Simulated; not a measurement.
# NPH8F2, r2SCAN: a self-consistent calculation at fixed positions

Program: an electronic-structure code (development build), plane waves with its own PAW datasets. The cell is a crystal's, with a point defect. It was generated, and needn't be a real material.

## Input

Lengths are in Å, energies in eV and positions fractional. Keys for the starting density, mixing and convergence are left out.

```yaml
crystal:
  lattice:
    - [4.679921, -0.041151, 0.010167]
    - [-2.375599, 4.077428, 0.022318]
    - [0.016406, 0.051055, 7.481399]
  atoms:
    - { symbol: "N", position: [0.301355, 0.643564, 0.39068] }
    - { symbol: P, position: [0.657588, 0.324344, 0.877221] }
    - { symbol: H, position: [0.329563, 0.661069, 0.235757] }
    - { symbol: H, position: [0.670396, 0.33557, 0.728174] }
    - { symbol: H, position: [0.458269, 0.506625, 0.431284] }
    - { symbol: H, position: [0.940131, 0.496348, 0.918802] }
    - { symbol: H, position: [0.479816, 0.953326, 0.422325] }
    - { symbol: H, position: [0.5464, 0.459036, 0.911506] }
    - { symbol: H, position: [0.080429, 0.543512, 0.42948] }
    - { symbol: H, position: [0.557948, 0.099266, 0.911341] }
    - { symbol: F, position: [0.366173, 0.665079, 0.008456] }
    - { symbol: F, position: [0.68372, 0.323925, 0.505012] }
kpoints:
  mp_grid: { grid: [5, 5, 3], shift: [0.0, 0.5, 0.0] }
magnetization:
  spin_polarized: false
scf:
  occupations: { method: fermi_dirac }
  lower_state_search: "off"
hamiltonian:
  pseudopotentials: { kind: paw }
  xc: r2scan
total_charge: 1
basis:
  ecutwfc: 500
```

## Result

- Free energy: -2876.9848 eV per cell, -239.7487 eV per atom (its zero depends on the PAW datasets)
- Energy extrapolated to zero smearing: -2876.8614 eV per cell
- Valence electrons: 31
- k-points at the start of the run: 38
- Spin: not polarised

Electrons near each atom are the smooth valence density's integral over a sphere (radii in Å: N 1.02, P 1.39, H 0.66, F 0.96). The spheres may overlap, only waves up to 11 Å⁻¹ are summed, and the values aren't ionic charges.

| Atom | Electrons |
|---|---|
| N 1 | 5.26 |
| P 2 | 6.49 |
| H 3 | 0.71 |
| H 4 | 1.02 |
| H 5 | 0.61 |
| H 6 | 0.93 |
| H 7 | 0.57 |
| H 8 | 1.10 |
| H 9 | 1.12 |
| H 10 | 1.20 |
| F 11 | 6.53 |
| F 12 | 6.58 |

Long-wave Fourier components of the smooth valence density, as its integral over the cell times exp(-iG·r), in electrons:

| h k l | d, Å | Re | Im |
|---|---|---|---|
| 0 0 1 | 7.481 | -0.76 | 0.02 |
| 1 -1 0 | 4.085 | -11.6 | 1.69 |
| 0 1 0 | 4.056 | -12.0 | 0.19 |
| 1 0 0 | 4.023 | -11.5 | -0.23 |
| 0 0 2 | 3.740 | 13.7 | 8.51 |
| 1 -1 -1 | 3.589 | -3.12 | 4.99 |
| 0 1 1 | 3.586 | 6.07 | 6.29 |
| 1 -1 1 | 3.581 | 8.36 | 5.48 |
| 1 0 1 | 3.559 | -7.49 | -4.78 |
| 0 1 -1 | 3.546 | -4.93 | 5.20 |
| 1 0 -1 | 3.527 | 4.32 | -4.26 |
| 0 1 2 | 2.769 | -6.17 | -2.82 |
| 1 -1 -2 | 2.763 | -4.57 | 4.50 |
| 1 -1 2 | 2.755 | -5.94 | -1.60 |

This state isn't known to be the ground state.
